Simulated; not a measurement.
# BNi2Ge2, r2SCAN: a self-consistent calculation at fixed positions

Program: an electronic-structure code (development build), plane waves with its own PAW datasets. The cell is a known structure type with other elements put in, then strained and with its atoms displaced. It was generated, and needn't be a real material.

## Input

Lengths are in Å, energies in eV and positions fractional. Keys for the starting density, mixing and convergence are left out.

```yaml
crystal:
  lattice:
    - [-0.013298, 3.653901, -0.01785]
    - [3.619671, -0.013298, 0.009747]
    - [1.790332, 1.843845, -4.779671]
  atoms:
    - { symbol: B, position: [0.000516, 0.994365, 0.998479] }
    - { symbol: Ni, position: [0.752243, 0.270752, 0.498263] }
    - { symbol: Ni, position: [0.254358, 0.745459, 0.500254] }
    - { symbol: Ge, position: [0.337922, 0.344508, 0.321887] }
    - { symbol: Ge, position: [0.663906, 0.663755, 0.677515] }
kpoints:
  mp_grid: { grid: [5, 5, 4], shift: [0.0, 0.0, 0.5] }
magnetization:
  spin_polarized: false
scf:
  occupations: { method: methfessel_paxton, width: 0.0314 }
  lower_state_search: "off"
hamiltonian:
  pseudopotentials: { kind: paw }
  xc: r2scan
basis:
  ecutwfc: 500
```

## Result

- Free energy: -20443.4909 eV per cell, -4088.6982 eV per atom (its zero depends on the PAW datasets)
- Energy extrapolated to zero smearing: -20443.4910 eV per cell
- Valence electrons: 67
- k-points at the start of the run: 50
- Spin: not polarised

Electrons near each atom are the smooth valence density's integral over a sphere (radii in Å: B 1.15, Ni 1.38, Ge 1.40). The spheres may overlap, only waves up to 11 Å⁻¹ are summed, and the values aren't ionic charges.

| Atom | Electrons |
|---|---|
| B 1 | 2.02 |
| Ni 2 | 19.43 |
| Ni 3 | 19.42 |
| Ge 4 | 14.63 |
| Ge 5 | 14.64 |

Long-wave Fourier components of the smooth valence density, as its integral over the cell times exp(-iG·r), in electrons:

| h k l | d, Å | Re | Im |
|---|---|---|---|
| 0 0 1 | 4.775 | -40.2 | -0.15 |
| 1 0 1 | 3.424 | -9.32 | 0.04 |
| 1 0 0 | 3.401 | -9.43 | 0.06 |
| 0 1 0 | 3.391 | -11.9 | 0.45 |
| 0 1 1 | 3.379 | -7.14 | 0.22 |
| 1 -1 0 | 2.581 | -6.71 | -0.43 |
| 1 1 1 | 2.562 | -6.67 | 1.19 |
| 1 0 2 | 2.412 | 17.1 | -0.02 |
| 0 1 -1 | 2.397 | 19.5 | -0.56 |
| 1 0 -1 | 2.389 | 17.4 | -0.14 |
| 0 0 2 | 2.388 | 14.6 | 0.20 |
| 0 1 2 | 2.384 | 15.8 | -0.27 |
| 1 -1 1 | 2.281 | 16.9 | 0.65 |
| 1 1 2 | 2.261 | 16.5 | -1.23 |

This state isn't known to be the ground state.
